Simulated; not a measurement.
# Ti4Ga4, PBE: a self-consistent calculation at fixed positions

Program: an electronic-structure code (development build), plane waves with its own PAW datasets. The cell is a known structure type with other elements put in, at an estimated volume. It was generated, and needn't be a real material.

## Input

Lengths are in Å, energies in eV and positions fractional. Keys for the starting density, mixing and convergence are left out.

```yaml
crystal:
  lattice:
    - [3.538278, 0.0, 0.0]
    - [-1.769139, 3.064241, 0.0]
    - [0.0, 0.0, 11.834546]
  atoms:
    - { symbol: Ti, position: [0.33333, 0.66667, 0.125] }
    - { symbol: Ti, position: [0.66666, 0.33333, 0.625] }
    - { symbol: Ti, position: [0.33333, 0.66667, 0.375] }
    - { symbol: Ti, position: [0.66667, 0.33334, 0.875] }
    - { symbol: Ga, position: [0.0, 0.0, 0.0] }
    - { symbol: Ga, position: [0.0, 0.0, 0.5] }
    - { symbol: Ga, position: [0.66667, 0.33333, 0.25] }
    - { symbol: Ga, position: [0.33334, 0.66667, 0.75] }
kpoints:
  mp_grid: { grid: [6, 6, 2], shift: [0.0, 0.0, 0.0] }
magnetization:
  spin_polarized: false
scf:
  occupations: { method: fermi_dirac }
  lower_state_search: "off"
hamiltonian:
  pseudopotentials: { kind: paw }
  xc: pbe
basis:
  ecutwfc: 420
```

## Result

- Free energy: -25129.8026 eV per cell, -3141.2253 eV per atom (its zero depends on the PAW datasets)
- Energy extrapolated to zero smearing: -25129.6284 eV per cell
- Valence electrons: 100
- k-points at the start of the run: 14
- Spin: not polarised

Electrons near each atom are the smooth valence density's integral over a sphere (radii in Å: Ti 1.40, Ga 1.40). The spheres may overlap, only waves up to 11 Å⁻¹ are summed, and the values aren't ionic charges.

| Atom | Electrons |
|---|---|
| Ti 1 | 11.12 |
| Ti 2 | 11.12 |
| Ti 3 | 11.12 |
| Ti 4 | 11.12 |
| Ga 5 | 12.51 |
| Ga 6 | 12.51 |
| Ga 7 | 12.50 |
| Ga 8 | 12.50 |

Long-wave Fourier components of the smooth valence density, as its integral over the cell times exp(-iG·r), in electrons:

| h k l | d, Å | Re | Im |
|---|---|---|---|
| 0 0 2 | 5.917 | -0.04 | 0.00 |
| 1 0 0 | 3.064 | -5.65 | 0.00 |
| 0 1 0 | 3.064 | -5.65 | 0.00 |
| 1 -1 0 | 3.064 | -5.65 | 0.00 |
| 0 1 1 | 2.966 | 2.10 | 0.00 |
| 0 1 -1 | 2.966 | -2.10 | 0.00 |
| 1 0 1 | 2.966 | -2.10 | 0.00 |
| 1 0 -1 | 2.966 | 2.10 | 0.00 |
| 1 -1 1 | 2.966 | 2.10 | 0.00 |
| 1 -1 -1 | 2.966 | -2.10 | 0.00 |
| 0 0 4 | 2.959 | 7.48 | 0.00 |
| 0 1 2 | 2.721 | 25.8 | 0.00 |
| 0 1 -2 | 2.721 | 25.8 | 0.00 |
| 1 0 2 | 2.721 | 25.8 | 0.00 |

This state isn't known to be the ground state.
